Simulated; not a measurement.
# Cd12Er4, r2SCAN: a self-consistent calculation at fixed positions

Program: an electronic-structure code (development build), plane waves with its own PAW datasets. The cell is a known structure type with other elements put in, at an estimated volume. It was generated, and needn't be a real material.

## Input

Lengths are in Å, energies in eV and positions fractional. Keys for the starting density, mixing and convergence are left out.

```yaml
crystal:
  lattice:
    - [7.418299, 0.0, 0.0]
    - [0.0, 4.884545, 0.0]
    - [0.0, 0.0, 11.211721]
  atoms:
    - { symbol: Cd, position: [0.2152, 0.25, 0.0499] }
    - { symbol: Cd, position: [0.2848, 0.75, 0.5499] }
    - { symbol: Cd, position: [0.7152, 0.25, 0.4501] }
    - { symbol: Cd, position: [0.7848, 0.75, 0.9501] }
    - { symbol: Cd, position: [0.5362, 0.25, 0.8956] }
    - { symbol: Cd, position: [0.9638, 0.75, 0.3956] }
    - { symbol: Cd, position: [0.0362, 0.25, 0.6044] }
    - { symbol: Cd, position: [0.4638, 0.75, 0.1044] }
    - { symbol: Er, position: [0.2773, 0.25, 0.3387] }
    - { symbol: Er, position: [0.2227, 0.75, 0.8387] }
    - { symbol: Er, position: [0.7773, 0.25, 0.1613] }
    - { symbol: Er, position: [0.7227, 0.75, 0.6613] }
    - { symbol: Cd, position: [0.9162, 0.25, 0.8549] }
    - { symbol: Cd, position: [0.5838, 0.75, 0.3549] }
    - { symbol: Cd, position: [0.4162, 0.25, 0.6451] }
    - { symbol: Cd, position: [0.0838, 0.75, 0.1451] }
kpoints:
  mp_grid: { grid: [3, 4, 2], shift: [0.5, 0.5, 0.5] }
magnetization:
  spin_polarized: false
scf:
  occupations: { method: fermi_dirac }
  lower_state_search: standard
hamiltonian:
  pseudopotentials: { kind: paw }
  xc: r2scan
basis:
  ecutwfc: 500
```

## Result

- Free energy: -147609.8269 eV per cell, -9225.6142 eV per atom (its zero depends on the PAW datasets)
- Energy extrapolated to zero smearing: -147608.9342 eV per cell
- Valence electrons: 328
- k-points at the start of the run: 4
- Spin: not polarised

Electrons near each atom are the smooth valence density's integral over a sphere (radii in Å: Cd 1.40, Er 1.40). The spheres may overlap, only waves up to 11 Å⁻¹ are summed, and the values aren't ionic charges.

| Atom | Electrons |
|---|---|
| Cd 1 | 18.81 |
| Cd 2 | 18.81 |
| Cd 3 | 18.81 |
| Cd 4 | 18.81 |
| Cd 5 | 18.75 |
| Cd 6 | 18.75 |
| Cd 7 | 18.75 |
| Cd 8 | 18.75 |
| Er 9 | 19.86 |
| Er 10 | 19.86 |
| Er 11 | 19.86 |
| Er 12 | 19.86 |
| Cd 13 | 18.82 |
| Cd 14 | 18.82 |
| Cd 15 | 18.82 |
| Cd 16 | 18.82 |

Long-wave Fourier components of the smooth valence density, as the integral over the cell of the density times exp(-iG·r), in electrons:

| h k l | d, Å | Re | Im |
|---|---|---|---|
| 1 0 1 | 6.187 | 4.47 | 0.00 |
| 1 0 -1 | 6.187 | 4.47 | 0.00 |
| 0 0 2 | 5.606 | 24.0 | 0.00 |
| 0 1 1 | 4.478 | 12.1 | 0.00 |
| 0 1 -1 | 4.478 | -12.1 | 0.00 |
| 1 0 2 | 4.473 | -21.7 | 0.00 |
| 1 0 -2 | 4.473 | 21.7 | 0.00 |
| 1 1 1 | 3.834 | 7.09 | 0.00 |
| 1 1 -1 | 3.834 | 7.09 | 0.00 |
| 1 -1 1 | 3.834 | -7.09 | 0.00 |
| 1 -1 -1 | 3.834 | -7.09 | 0.00 |
| 2 0 0 | 3.709 | -31.8 | 0.00 |
| 2 0 1 | 3.521 | -14.6 | 0.00 |
| 2 0 -1 | 3.521 | 14.6 | 0.00 |

This state isn't known to be the ground state. Spin polarisation was switched off, and a magnetic state may lie much lower.
